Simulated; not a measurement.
# Os2N2O6, a composed functional: a self-consistent calculation at fixed positions

Program: an electronic-structure code (development build), plane waves with its own PAW datasets. The cell is a known structure type with other elements put in, then strained and with its atoms displaced. It was generated, and needn't be a real material.

## Input

Lengths are in Å, energies in eV and positions fractional. Keys for the starting density, mixing and convergence are left out.

```yaml
crystal:
  lattice:
    - [1.850035, -4.406419, 0.003974]
    - [0.041102, 2.662934, -3.946916]
    - [5.800931, 0.098254, 0.003954]
  atoms:
    - { symbol: Os, position: [0.935098, 0.882201, 0.023381] }
    - { symbol: Os, position: [0.986264, 0.529801, 0.475113] }
    - { symbol: "N", position: [0.471647, 0.727373, 0.763866] }
    - { symbol: "N", position: [0.43283, 0.198208, 0.293288] }
    - { symbol: O, position: [0.013478, 0.799582, 0.732742] }
    - { symbol: O, position: [0.505063, 0.26869, 0.733547] }
    - { symbol: O, position: [0.061867, 0.240974, 0.767124] }
    - { symbol: O, position: [0.003355, 0.291951, 0.250976] }
    - { symbol: O, position: [0.50585, 0.798029, 0.255481] }
    - { symbol: O, position: [0.006797, 0.766571, 0.240643] }
kpoints:
  mp_grid: { grid: [5, 5, 4], shift: [0.0, 0.0, 0.5] }
magnetization:
  spin_polarized: false
scf:
  occupations: { method: fermi_dirac }
  lower_state_search: "off"
hamiltonian:
  pseudopotentials: { kind: paw }
  xc: { exchange: { b88: 0.44, pbe: 0.56 }, correlation: lyp }
basis:
  ecutwfc: 420
```

## Result

- Free energy: -26929.3251 eV per cell, -2692.9325 eV per atom (its zero depends on the PAW datasets)
- Energy extrapolated to zero smearing: -26929.1857 eV per cell
- Valence electrons: 78
- k-points at the start of the run: 50
- Spin: not polarised

Electrons near each atom are the smooth valence density's integral over a sphere (radii in Å: Os 1.40, N 1.02, O 0.95). The spheres may overlap, only waves up to 11 Å⁻¹ are summed, and the values aren't ionic charges.

| Atom | Electrons |
|---|---|
| Os 1 | 16.99 |
| Os 2 | 16.33 |
| N 3 | 4.18 |
| N 4 | 4.24 |
| O 5 | 5.92 |
| O 6 | 5.61 |
| O 7 | 5.57 |
| O 8 | 5.73 |
| O 9 | 5.80 |
| O 10 | 6.37 |

Long-wave Fourier components of the smooth valence density, as its integral over the cell times exp(-iG·r), in electrons:

| h k l | d, Å | Re | Im |
|---|---|---|---|
| 0 0 1 | 5.200 | -1.22 | -3.76 |
| 1 -1 0 | 4.047 | 1.52 | -7.25 |
| 0 1 0 | 3.945 | -0.17 | 9.24 |
| 1 0 1 | 3.935 | 2.63 | -0.42 |
| 1 0 0 | 3.677 | 22.2 | 0.72 |
| 0 1 1 | 3.633 | 21.1 | 5.26 |
| 1 -1 1 | 3.601 | 21.0 | 7.03 |
| 1 -1 -1 | 2.900 | 14.3 | -3.20 |
| 0 1 -1 | 2.810 | 9.82 | 5.22 |
| 1 0 2 | 2.783 | 13.9 | 5.75 |
| 0 0 2 | 2.600 | -13.8 | 1.08 |
| 1 0 -1 | 2.521 | -0.87 | 5.09 |
| 0 1 2 | 2.490 | -0.48 | 2.09 |
| 1 -1 2 | 2.446 | -3.46 | -7.83 |

This state isn't known to be the ground state.
